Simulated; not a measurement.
# B6K2H6, a composed functional: a self-consistent calculation at fixed positions

Program: an electronic-structure code (development build), plane waves with its own PAW datasets. The cell is strained, with displaced atoms. It was generated, and needn't be a real material.

## Input

Lengths are in Å, energies in eV and positions fractional. Keys for the starting density, mixing and convergence are left out.

```yaml
crystal:
  lattice:
    - [-0.052797, 4.452419, 4.456742]
    - [4.261936, 0.005593, 4.398352]
    - [4.349464, 4.481557, -0.081935]
  atoms:
    - { symbol: B, position: [0.845956, 0.156162, 0.135366] }
    - { symbol: B, position: [0.134565, 0.874346, 0.130503] }
    - { symbol: B, position: [0.127204, 0.867564, 0.861763] }
    - { symbol: B, position: [0.855506, 0.1426, 0.865064] }
    - { symbol: B, position: [0.141537, 0.12537, 0.873114] }
    - { symbol: B, position: [0.872585, 0.873572, 0.128316] }
    - { symbol: K, position: [0.242604, 0.244763, 0.250356] }
    - { symbol: K, position: [0.741371, 0.734418, 0.764501] }
    - { symbol: H, position: [0.761956, 0.257248, 0.259452] }
    - { symbol: H, position: [0.265924, 0.744626, 0.252847] }
    - { symbol: H, position: [0.242064, 0.741721, 0.749899] }
    - { symbol: H, position: [0.746324, 0.2274, 0.752779] }
    - { symbol: H, position: [0.262415, 0.253027, 0.751527] }
    - { symbol: H, position: [0.726507, 0.774445, 0.24658] }
kpoints:
  mp_grid: { grid: [4, 4, 4], shift: [0.5, 0.0, 0.0] }
magnetization:
  spin_polarized: false
scf:
  occupations: { method: methfessel_paxton, width: 0.0366 }
  lower_state_search: "off"
hamiltonian:
  pseudopotentials: { kind: paw }
  xc: { exchange: b88, correlation: pbe }
basis:
  ecutwfc: 420
```

## Result

- Free energy: -4120.5804 eV per cell, -294.3272 eV per atom (its zero depends on the PAW datasets)
- Energy extrapolated to zero smearing: -4120.5804 eV per cell
- Valence electrons: 42
- k-points at the start of the run: 32
- Spin: not polarised

Electrons near each atom are the smooth valence density's integral over a sphere (radii in Å: B 1.15, K 1.40, H 0.66). The spheres may overlap, only waves up to 11 Å⁻¹ are summed, and the values aren't ionic charges.

| Atom | Electrons |
|---|---|
| B 1 | 3.87 |
| B 2 | 3.85 |
| B 3 | 3.99 |
| B 4 | 3.91 |
| B 5 | 3.84 |
| B 6 | 3.96 |
| K 7 | 7.82 |
| K 8 | 7.82 |
| H 9 | 0.97 |
| H 10 | 0.84 |
| H 11 | 0.93 |
| H 12 | 0.96 |
| H 13 | 0.86 |
| H 14 | 0.86 |

Long-wave Fourier components of the smooth valence density, as its integral over the cell times exp(-iG·r), in electrons:

| h k l | d, Å | Re | Im |
|---|---|---|---|
| 0 0 1 | 5.181 | 10.3 | 0.03 |
| 1 0 0 | 5.136 | 8.95 | 0.21 |
| 1 1 1 | 5.053 | 8.53 | -0.11 |
| 0 1 0 | 5.044 | 9.00 | -0.41 |
| 1 1 0 | 4.467 | -2.94 | -1.41 |
| 1 0 1 | 4.464 | -3.32 | 0.22 |
| 0 1 1 | 4.330 | -3.56 | -0.34 |
| 0 1 -1 | 3.166 | 11.7 | 0.96 |
| 1 0 -1 | 3.160 | 11.3 | 0.95 |
| 2 1 1 | 3.150 | 11.2 | 1.59 |
| 1 1 2 | 3.120 | 11.1 | 0.08 |
| 1 -1 0 | 3.096 | 10.8 | -0.12 |
| 1 2 1 | 3.061 | 10.8 | 1.67 |
| 1 1 -1 | 2.716 | 0.99 | -0.15 |

This state isn't known to be the ground state.
